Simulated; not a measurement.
# Cs2B2H8, revPBE: a self-consistent calculation at fixed positions

Program: an electronic-structure code (development build), plane waves with its own PAW datasets. The cell is a known structure type with other elements put in, then strained and with its atoms displaced. It was generated, and needn't be a real material.

## Input

Lengths are in Å, energies in eV and positions fractional. Keys for the starting density, mixing and convergence are left out.

```yaml
crystal:
  lattice:
    - [0.171866, 4.918537, -0.023024]
    - [4.874151, 0.171866, 0.045278]
    - [2.487659, 2.563177, -3.940309]
  atoms:
    - { symbol: Cs, position: [0.228845, 0.222249, 0.541292] }
    - { symbol: Cs, position: [0.763122, 0.753994, 0.460867] }
    - { symbol: B, position: [0.488167, 0.018845, 0.016176] }
    - { symbol: B, position: [0.996386, 0.483901, 0.016423] }
    - { symbol: H, position: [0.471828, 0.209373, 0.822186] }
    - { symbol: H, position: [0.797502, 0.292181, 0.175707] }
    - { symbol: H, position: [0.696204, 0.962368, 0.851684] }
    - { symbol: H, position: [0.051917, 0.575075, 0.139431] }
    - { symbol: H, position: [0.54662, 0.043488, 0.150807] }
    - { symbol: H, position: [0.224023, 0.453798, 0.833847] }
    - { symbol: H, position: [0.263797, 0.808193, 0.195108] }
    - { symbol: H, position: [0.962903, 0.704827, 0.823752] }
kpoints:
  mp_grid: { grid: [4, 4, 5], shift: [0.5, 0.5, 0.0] }
magnetization:
  spin_polarized: false
scf:
  occupations: { method: methfessel_paxton, width: 0.0285 }
  lower_state_search: "off"
hamiltonian:
  pseudopotentials: { kind: paw }
  xc: revpbe
basis:
  ecutwfc: 420
```

## Result

- Free energy: -11790.8522 eV per cell, -982.5710 eV per atom (its zero depends on the PAW datasets)
- Energy extrapolated to zero smearing: -11790.8522 eV per cell
- Valence electrons: 32
- k-points at the start of the run: 40
- Spin: not polarised

Electrons near each atom are the smooth valence density's integral over a sphere (radii in Å: Cs 1.40, B 1.15, H 0.66). The spheres may overlap, only waves up to 11 Å⁻¹ are summed, and the values aren't ionic charges.

| Atom | Electrons |
|---|---|
| Cs 1 | 6.88 |
| Cs 2 | 6.93 |
| B 3 | 4.48 |
| B 4 | 4.30 |
| H 5 | 0.97 |
| H 6 | 0.96 |
| H 7 | 0.92 |
| H 8 | 0.94 |
| H 9 | 1.06 |
| H 10 | 0.91 |
| H 11 | 0.88 |
| H 12 | 0.87 |

Long-wave Fourier components of the smooth valence density, as its integral over the cell times exp(-iG·r), in electrons:

| h k l | d, Å | Re | Im |
|---|---|---|---|
| 1 0 1 | 4.189 | 1.40 | -0.18 |
| 0 1 0 | 4.178 | 1.12 | -0.30 |
| 1 0 0 | 4.151 | 1.04 | -0.13 |
| 0 1 1 | 4.108 | 1.67 | -0.59 |
| 0 0 1 | 3.951 | -1.45 | -0.30 |
| 1 1 1 | 3.584 | 0.95 | 1.10 |
| 1 -1 0 | 3.340 | 0.62 | -0.82 |
| 1 1 0 | 2.663 | -8.20 | 2.02 |
| 1 1 2 | 2.646 | -8.36 | -1.81 |
| 1 -1 1 | 2.576 | -7.83 | 2.51 |
| 1 -1 -1 | 2.526 | -7.20 | -2.28 |
| 2 0 1 | 2.455 | 5.78 | 0.10 |
| 0 2 1 | 2.432 | 5.84 | 0.15 |
| 0 1 -1 | 2.334 | -1.00 | -0.13 |

This state isn't known to be the ground state.
